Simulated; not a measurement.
# Cu4Sc4O8, PBE +U: a self-consistent calculation at fixed positions

Program: an electronic-structure code (development build), plane waves with its own PAW datasets. The cell matches entry 4000164 of the Crystallography Open Database, at 1.027 times its volume per atom.

## Input

Lengths are in Å, energies in eV and positions fractional. Keys for the starting density, mixing and convergence are left out.

```yaml
crystal:
  lattice:
    - [3.25673285, 0.0, 0.0]
    - [-3.25673285, 5.64083284, 0.0]
    - [0.0, 0.0, 11.51637244]
  atoms:
    - { symbol: Cu, position: [0.3333, 0.33335, 0.25] }
    - { symbol: Cu, position: [0.3333, 0.83335, 0.25] }
    - { symbol: Cu, position: [0.6666, 0.16665, 0.75] }
    - { symbol: Cu, position: [0.6666, 0.66665, 0.75] }
    - { symbol: Sc, position: [0.0, 0.0, 0.0] }
    - { symbol: Sc, position: [0.0, 0.5, 0.0] }
    - { symbol: Sc, position: [0.0, 0.0, 0.5] }
    - { symbol: Sc, position: [0.0, 0.5, 0.5] }
    - { symbol: O, position: [0.3333, 0.33335, 0.08969] }
    - { symbol: O, position: [0.3333, 0.83335, 0.08969] }
    - { symbol: O, position: [0.6666, 0.16665, 0.58969] }
    - { symbol: O, position: [0.6666, 0.66665, 0.58969] }
    - { symbol: O, position: [0.3333, 0.33335, 0.41031] }
    - { symbol: O, position: [0.3333, 0.83335, 0.41031] }
    - { symbol: O, position: [0.6667, 0.1667, 0.91031] }
    - { symbol: O, position: [0.6667, 0.6667, 0.91031] }
kpoints:
  mp_grid: { grid: [6, 3, 2], shift: [0.0, 0.5, 0.0] }
magnetization:
  spin_polarized: true
scf:
  occupations: { method: fermi_dirac, width: 0.0117 }
hamiltonian:
  pseudopotentials: { kind: paw }
  xc: pbe
  hubbard:
    projectors: all-electron-ortho-atomic
    sites: [{ species: Cu, l: d, u: 4.37, j: 0.71 }]
basis:
  ecutwfc: 420
```

## Result

- Free energy: -39599.4753 eV per cell, -2474.9672 eV per atom (its zero depends on the PAW datasets)
- Energy extrapolated to zero smearing: -39599.4753 eV per cell
- Valence electrons: 168
- k-points at the start of the run: 20
- Spin: collinear, with every site's spin moment under 0.01 μB

Electrons near each atom are the smooth valence density's integral over a sphere (radii in Å: Cu 1.40, Sc 1.40, O 0.95). The spheres may overlap, only waves up to 11 Å⁻¹ are summed, and the values aren't ionic charges.

| Atom | Electrons |
|---|---|
| Cu 1 | 18.97 |
| Cu 2 | 18.97 |
| Cu 3 | 18.97 |
| Cu 4 | 18.97 |
| Sc 5 | 9.87 |
| Sc 6 | 9.87 |
| Sc 7 | 9.87 |
| Sc 8 | 9.87 |
| O 9 | 5.74 |
| O 10 | 5.74 |
| O 11 | 5.74 |
| O 12 | 5.74 |
| O 13 | 5.74 |
| O 14 | 5.74 |
| O 15 | 5.74 |
| O 16 | 5.74 |

Long-wave Fourier components of the smooth valence density, as its integral over the cell times exp(-iG·r), in electrons:

| h k l | d, Å | Re | Im |
|---|---|---|---|
| 0 0 2 | 5.758 | -14.4 | 0.00 |
| 0 0 4 | 2.879 | 59.7 | 0.00 |
| 0 2 0 | 2.820 | -21.8 | 0.00 |
| 1 0 0 | 2.820 | -21.9 | -0.01 |
| 1 -2 0 | 2.820 | -21.9 | -0.01 |
| 0 2 1 | 2.740 | 63.9 | 0.00 |
| 0 2 -1 | 2.740 | -63.9 | 0.00 |
| 1 0 1 | 2.740 | -63.9 | -0.02 |
| 1 0 -1 | 2.740 | 63.9 | 0.02 |
| 1 -2 1 | 2.740 | 63.9 | 0.02 |
| 1 -2 -1 | 2.740 | -63.9 | -0.02 |
| 0 2 2 | 2.533 | 41.5 | 0.00 |
| 0 2 -2 | 2.533 | 41.5 | 0.01 |
| 1 0 2 | 2.533 | 41.5 | 0.01 |

This state isn't known to be the ground state.
